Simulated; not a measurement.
# Ga2Cd2Au2Pd, r2SCAN: a self-consistent calculation at fixed positions

Program: an electronic-structure code (development build), plane waves with its own PAW datasets. The cell is a crystal's, with a point defect. It was generated, and needn't be a real material.

## Input

Lengths are in Å, energies in eV and positions fractional. Keys for the starting density, mixing and convergence are left out.

```yaml
crystal:
  lattice:
    - [-6.217236, 3.110241, 3.107515]
    - [3.120379, 0.006869, 3.12417]
    - [3.115815, 3.113202, 0.011433]
  atoms:
    - { symbol: Ga, position: [0.996677, 0.987187, 0.008571] }
    - { symbol: Ga, position: [0.536747, 0.527917, 0.521441] }
    - { symbol: Cd, position: [0.219509, 0.760798, 0.700834] }
    - { symbol: Cd, position: [0.725068, 0.208914, 0.244899] }
    - { symbol: Au, position: [0.12093, 0.417275, 0.349424] }
    - { symbol: Au, position: [0.651621, 0.890324, 0.912449] }
    - { symbol: Pd, position: [0.42417, 0.112177, 0.140689] }
kpoints:
  mp_grid: { grid: [3, 5, 5], shift: [0.0, 0.5, 0.5] }
magnetization:
  spin_polarized: false
scf:
  occupations: { method: fermi_dirac, width: 0.0667 }
  lower_state_search: "off"
hamiltonian:
  pseudopotentials: { kind: paw }
  xc: r2scan
basis:
  ecutwfc: 500
```

## Result

- Free energy: -57428.3921 eV per cell, -8204.0560 eV per atom (its zero depends on the PAW datasets)
- Energy extrapolated to zero smearing: -57428.3748 eV per cell
- Valence electrons: 122
- k-points at the start of the run: 38
- Spin: not polarised

Electrons near each atom are the smooth valence density's integral over a sphere (radii in Å: Ga 1.40, Cd 1.40, Au 1.40, Pd 1.40). The spheres may overlap, only waves up to 11 Å⁻¹ are summed, and the values aren't ionic charges.

| Atom | Electrons |
|---|---|
| Ga 1 | 12.11 |
| Ga 2 | 12.19 |
| Cd 3 | 18.95 |
| Cd 4 | 19.46 |
| Au 5 | 18.08 |
| Au 6 | 18.23 |
| Pd 7 | 17.74 |

Long-wave Fourier components of the smooth valence density, as its integral over the cell times exp(-iG·r), in electrons:

| h k l | d, Å | Re | Im |
|---|---|---|---|
| 1 0 0 | 7.183 | -11.2 | -2.32 |
| 1 -1 -1 | 3.762 | 4.83 | -12.4 |
| 0 1 0 | 3.759 | 14.1 | -3.81 |
| 0 0 1 | 3.750 | 8.21 | -14.4 |
| 0 1 1 | 3.606 | -3.94 | 2.27 |
| 1 -1 0 | 3.595 | -17.5 | 10.6 |
| 2 0 0 | 3.591 | -5.34 | -29.5 |
| 1 0 -1 | 3.588 | -11.8 | 13.5 |
| 1 1 0 | 3.117 | 8.80 | 13.4 |
| 2 -1 -1 | 3.113 | 11.8 | 6.03 |
| 1 0 1 | 3.111 | 9.44 | 12.9 |
| 1 1 1 | 2.864 | -5.77 | 19.3 |
| 2 -1 0 | 2.855 | -10.1 | 16.3 |
| 2 0 -1 | 2.852 | 0.22 | 14.9 |

This state isn't known to be the ground state.
